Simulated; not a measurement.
# CeCu5, a composed functional: a self-consistent calculation at fixed positions

Program: an electronic-structure code (development build), plane waves with its own PAW datasets. The cell matches entry 1524545 of the Crystallography Open Database, at 0.988 times its volume per atom.

## Input

Lengths are in Å, energies in eV and positions fractional. Keys for the starting density, mixing and convergence are left out.

```yaml
crystal:
  lattice:
    - [5.10975983, 0.0, 0.0]
    - [-2.55487991, 4.42518545, 0.0]
    - [0.0, 0.0, 4.10692838]
  atoms:
    - { symbol: Ce, position: [0.0, 0.0, 0.0], spin: 1.0 }
    - { symbol: Cu, position: [0.3333, 0.6667, 0.0], spin: 1.0 }
    - { symbol: Cu, position: [0.6666, 0.3333, 0.0], spin: 1.0 }
    - { symbol: Cu, position: [0.5, 0.0, 0.5], spin: 1.0 }
    - { symbol: Cu, position: [0.5, 0.5, 0.5], spin: 1.0 }
    - { symbol: Cu, position: [0.0, 0.5, 0.5], spin: 1.0 }
kpoints:
  mp_grid: { grid: [2, 2, 3], shift: [0, 0, 0] }
magnetization:
  spin_polarized: true
scf:
  occupations: { method: fermi_dirac, width: 0.1255 }
hamiltonian:
  pseudopotentials: { kind: paw }
  xc:
    exchange: hjs_pbesol
    correlation: pbesol
    exx: { coeff: 0.294, omega: 0.249 }
basis:
  ecutwfc: 420
```

## Result

The hybrid ran on the mesh above. Its free energy and density were then corrected to a 4×4×5 mesh, by adding the change that a PBEsol run showed between the two meshes.

- Free energy: -39517.2710 eV per cell, -6586.2118 eV per atom (its zero depends on the PAW datasets)
- Valence electrons: 107
- Spin: collinear
- Total spin moment of the cell: about 1.1 μB

Electrons near each atom are the smooth valence density's integral over a sphere (radii in Å: Ce 1.40, Cu 1.40). The spheres may overlap, only waves up to 11 Å⁻¹ are summed, and the values aren't ionic charges. The spin moments are the program's own, from other spheres that don't overlap.

| Atom | Electrons | Spin moment, μB |
|---|---|---|
| Ce 1 | 9.39 | 0.99 |
| Cu 2 | 18.77 | 0.00 |
| Cu 3 | 18.77 | 0.00 |
| Cu 4 | 18.76 | 0.00 |
| Cu 5 | 18.75 | 0.00 |
| Cu 6 | 18.75 | 0.00 |

Long-wave Fourier components of the smooth valence density, as its integral over the cell times exp(-iG·r), in electrons:

| h k l | d, Å | Re | Im |
|---|---|---|---|
| 0 1 0 | 4.425 | -26.1 | 0.00 |
| 1 0 0 | 4.425 | -26.1 | -0.01 |
| 1 -1 0 | 4.425 | -26.1 | -0.01 |
| 0 0 1 | 4.107 | -9.38 | 0.00 |
| 0 1 1 | 3.010 | 4.60 | 0.00 |
| 0 1 -1 | 3.010 | 4.60 | 0.00 |
| 1 0 1 | 3.010 | 4.60 | 0.00 |
| 1 0 -1 | 3.010 | 4.60 | 0.00 |
| 1 -1 1 | 3.010 | 4.60 | 0.00 |
| 1 -1 -1 | 3.010 | 4.60 | 0.00 |
| 1 1 0 | 2.555 | 16.8 | 0.01 |
| 1 -2 0 | 2.555 | 16.8 | 0.01 |
| 2 -1 0 | 2.555 | 16.8 | 0.02 |
| 0 2 0 | 2.213 | 26.9 | 0.00 |

This state isn't known to be the ground state. An open f shell has many self-consistent states, and a run often ends in a higher one.
